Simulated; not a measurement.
# Nb4Sn8, r2SCAN with spin-orbit coupling: a self-consistent calculation at fixed positions

Program: an electronic-structure code (development build), plane waves with its own PAW datasets. The cell is a known structure type with other elements put in, at an estimated volume. It was generated, and needn't be a real material.

## Input

Lengths are in Å, energies in eV and positions fractional. Keys for the starting density, mixing and convergence are left out.

```yaml
crystal:
  lattice:
    - [0.0, 5.550147, 0.0]
    - [0.0, -2.775073, 9.455861]
    - [4.83271, 2.775073, 0.0]
  atoms:
    - { symbol: Nb, position: [0.126, 0.252, 0.0] }
    - { symbol: Nb, position: [0.874, 0.748, 0.0] }
    - { symbol: Nb, position: [0.124, 0.248, 0.5] }
    - { symbol: Nb, position: [0.376, 0.752, 0.5] }
    - { symbol: Sn, position: [0.833, 0.0, 0.334] }
    - { symbol: Sn, position: [0.167, 0.0, 0.666] }
    - { symbol: Sn, position: [0.417, 0.5, 0.166] }
    - { symbol: Sn, position: [0.083, 0.5, 0.834] }
    - { symbol: Sn, position: [0.417, 0.834, 0.0] }
    - { symbol: Sn, position: [0.583, 0.166, 0.0] }
    - { symbol: Sn, position: [0.833, 0.666, 0.5] }
    - { symbol: Sn, position: [0.667, 0.334, 0.5] }
kpoints:
  mp_grid: { grid: [4, 2, 4], shift: [0.0, 0.0, 0.5] }
magnetization:
  noncollinear: true
  spin_orbit: true
scf:
  occupations: { method: methfessel_paxton, width: 0.0527 }
hamiltonian:
  pseudopotentials: { kind: paw_fr }
  xc: r2scan
basis:
  ecutwfc: 500
```

## Result

- Free energy: -66461.4401 eV per cell, -5538.4533 eV per atom (its zero depends on the PAW datasets)
- Energy extrapolated to zero smearing: -66461.4395 eV per cell
- Valence electrons: 164
- k-points at the start of the run: 12
- Spin: spinor wavefunctions, with every site's spin moment under 0.01 μB

Electrons near each atom are the smooth valence density's integral over a sphere (radii in Å: Nb 1.40, Sn 1.40). The spheres may overlap, only waves up to 11 Å⁻¹ are summed, and the values aren't ionic charges.

| Atom | Electrons |
|---|---|
| Nb 1 | 11.52 |
| Nb 2 | 11.52 |
| Nb 3 | 11.52 |
| Nb 4 | 11.52 |
| Sn 5 | 12.39 |
| Sn 6 | 12.39 |
| Sn 7 | 12.39 |
| Sn 8 | 12.39 |
| Sn 9 | 12.38 |
| Sn 10 | 12.38 |
| Sn 11 | 12.38 |
| Sn 12 | 12.38 |

Long-wave Fourier components of the smooth valence density, as its integral over the cell times exp(-iG·r), in electrons:

| h k l | d, Å | Re | Im |
|---|---|---|---|
| 0 2 0 | 4.728 | -17.1 | 0.00 |
| 1 0 0 | 4.664 | 5.70 | -5.70 |
| 1 0 1 | 4.664 | 5.70 | 5.70 |
| 1 -1 0 | 4.664 | 5.70 | 5.70 |
| 1 -1 1 | 4.664 | 5.70 | -5.70 |
| 0 1 1 | 4.303 | -0.46 | 0.00 |
| 0 1 -1 | 4.303 | -0.46 | 0.00 |
| 1 1 0 | 3.825 | -2.76 | -2.76 |
| 1 1 1 | 3.825 | -2.76 | 2.76 |
| 1 -2 0 | 3.825 | -2.77 | 2.77 |
| 1 -2 1 | 3.825 | -2.77 | -2.77 |
| 1 2 0 | 2.974 | 12.8 | -12.8 |
| 1 -3 0 | 2.974 | 12.8 | 12.8 |
| 1 -3 1 | 2.974 | 12.8 | -12.8 |

This state isn't known to be the ground state.
